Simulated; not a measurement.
# Ag12Yb, PBE: a self-consistent calculation at fixed positions

Program: an electronic-structure code (development build), plane waves with its own PAW datasets. The cell is a known structure type with other elements put in, then strained and with its atoms displaced. It was generated, and needn't be a real material.

## Input

Lengths are in Å, energies in eV and positions fractional. Keys for the starting density, mixing and convergence are left out.

```yaml
crystal:
  lattice:
    - [0.00137, -0.002813, 5.688108]
    - [4.865968, -4.880131, 2.847641]
    - [4.864205, 4.879738, -2.845292]
  atoms:
    - { symbol: Ag, position: [0.513338, 0.004915, 0.481123] }
    - { symbol: Ag, position: [0.498894, 0.477831, 0.005909] }
    - { symbol: Ag, position: [0.968093, 0.010219, 0.491474] }
    - { symbol: Ag, position: [0.986739, 0.511086, 0.017736] }
    - { symbol: Yb, position: [0.955029, 0.04617, 0.01597] }
    - { symbol: Ag, position: [0.013911, 0.361474, 0.387795] }
    - { symbol: Ag, position: [0.308341, 0.633694, 0.336208] }
    - { symbol: Ag, position: [0.973894, 0.617284, 0.622276] }
    - { symbol: Ag, position: [0.627374, 0.348484, 0.635583] }
    - { symbol: Ag, position: [0.536747, 0.741976, 0.769918] }
    - { symbol: Ag, position: [0.277042, 0.201653, 0.79026] }
    - { symbol: Ag, position: [0.505164, 0.200646, 0.227523] }
    - { symbol: Ag, position: [0.719764, 0.745402, 0.229956] }
kpoints:
  mp_grid: { grid: [4, 3, 3], shift: [0.5, 0.0, 0.0] }
magnetization:
  spin_polarized: false
scf:
  occupations: { method: fermi_dirac }
  lower_state_search: "off"
hamiltonian:
  pseudopotentials: { kind: paw }
  xc: pbe
basis:
  ecutwfc: 420
```

## Result

- Free energy: -104880.5159 eV per cell, -8067.7320 eV per atom (its zero depends on the PAW datasets)
- Energy extrapolated to zero smearing: -104880.3942 eV per cell
- Valence electrons: 252
- k-points at the start of the run: 18
- Spin: not polarised

Electrons near each atom are the smooth valence density's integral over a sphere (radii in Å: Ag 1.40, Yb 1.40). The spheres may overlap, only waves up to 11 Å⁻¹ are summed, and the values aren't ionic charges.

| Atom | Electrons |
|---|---|
| Ag 1 | 18.15 |
| Ag 2 | 18.06 |
| Ag 3 | 18.11 |
| Ag 4 | 18.14 |
| Yb 5 | 21.87 |
| Ag 6 | 18.10 |
| Ag 7 | 17.98 |
| Ag 8 | 18.06 |
| Ag 9 | 17.98 |
| Ag 10 | 17.99 |
| Ag 11 | 17.99 |
| Ag 12 | 18.13 |
| Ag 13 | 18.09 |

Long-wave Fourier components of the smooth valence density, as its integral over the cell times exp(-iG·r), in electrons:

| h k l | d, Å | Re | Im |
|---|---|---|---|
| 0 1 0 | 6.890 | -15.7 | -10.4 |
| 0 0 1 | 6.889 | -13.4 | -9.15 |
| 1 1 -1 | 4.916 | -6.58 | -3.94 |
| 1 0 0 | 4.912 | -3.60 | 13.4 |
| 1 1 0 | 4.912 | -13.1 | 5.54 |
| 1 0 -1 | 4.910 | -3.94 | 4.35 |
| 0 1 -1 | 4.878 | -18.5 | -1.03 |
| 0 1 1 | 4.865 | -11.1 | -5.54 |
| 1 2 -1 | 3.463 | 11.7 | -6.97 |
| 1 1 -2 | 3.462 | 17.4 | 12.5 |
| 1 0 1 | 3.460 | 4.89 | -3.42 |
| 1 -1 0 | 3.459 | 14.2 | 5.35 |
| 1 2 0 | 3.459 | 24.2 | -7.48 |
| 1 0 -2 | 3.457 | 18.8 | 11.7 |

This state isn't known to be the ground state.
